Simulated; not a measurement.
# Be2Se2, a composed functional: a self-consistent calculation at fixed positions

Program: an electronic-structure code (development build), plane waves with its own PAW datasets. The cell is strained, with displaced atoms. It was generated, and needn't be a real material.

## Input

Lengths are in Å, energies in eV and positions fractional. Keys for the starting density, mixing and convergence are left out.

```yaml
crystal:
  lattice:
    - [-2.563507, -0.004905, 2.531204]
    - [2.582766, -0.011651, 2.550463]
    - [-0.006746, 5.137392, -0.016556]
  atoms:
    - { symbol: Be, position: [0.044343, 0.033748, 0.001782] }
    - { symbol: Be, position: [0.514077, 0.520496, 0.518] }
    - { symbol: Se, position: [0.957624, 0.560994, 0.264487] }
    - { symbol: Se, position: [0.521602, 0.08612, 0.767746] }
kpoints:
  mp_grid: { grid: [5, 5, 4], shift: [0.5, 0.5, 0.5] }
magnetization:
  spin_polarized: false
scf:
  occupations: { method: fermi_dirac }
  lower_state_search: "off"
hamiltonian:
  pseudopotentials: { kind: paw }
  xc: { exchange: { slater: 0.78, b88: 0.22 }, correlation: lyp }
basis:
  ecutwfc: 420
```

## Result

- Free energy: -10925.4919 eV per cell, -2731.3730 eV per atom (its zero depends on the PAW datasets)
- Energy extrapolated to zero smearing: -10925.4919 eV per cell
- Valence electrons: 36
- k-points at the start of the run: 50
- Spin: not polarised

Electrons near each atom are the smooth valence density's integral over a sphere (radii in Å: Be 1.31, Se 1.40). The spheres may overlap, only waves up to 11 Å⁻¹ are summed, and the values aren't ionic charges.

| Atom | Electrons |
|---|---|
| Be 1 | 2.16 |
| Be 2 | 2.31 |
| Se 3 | 15.24 |
| Se 4 | 15.31 |

Long-wave Fourier components of the smooth valence density, as its integral over the cell times exp(-iG·r), in electrons:

| h k l | d, Å | Re | Im |
|---|---|---|---|
| 0 0 1 | 5.137 | 0.28 | 0.08 |
| 0 1 0 | 3.630 | -0.87 | -1.80 |
| 1 0 0 | 3.602 | -0.35 | 4.68 |
| 0 1 -1 | 2.973 | -6.61 | -20.4 |
| 0 1 1 | 2.955 | 12.5 | 18.0 |
| 1 0 -1 | 2.953 | -2.50 | 20.8 |
| 1 0 1 | 2.946 | 0.26 | -21.3 |
| 1 -1 0 | 2.573 | -16.1 | -9.81 |
| 0 0 2 | 2.569 | -18.5 | 3.86 |
| 1 1 0 | 2.541 | -16.6 | 6.98 |
| 1 -1 1 | 2.303 | -2.12 | -0.93 |
| 1 -1 -1 | 2.298 | 1.58 | 1.17 |
| 1 1 -1 | 2.283 | 4.49 | -1.42 |
| 1 1 1 | 2.272 | -4.46 | 2.38 |

This state isn't known to be the ground state.
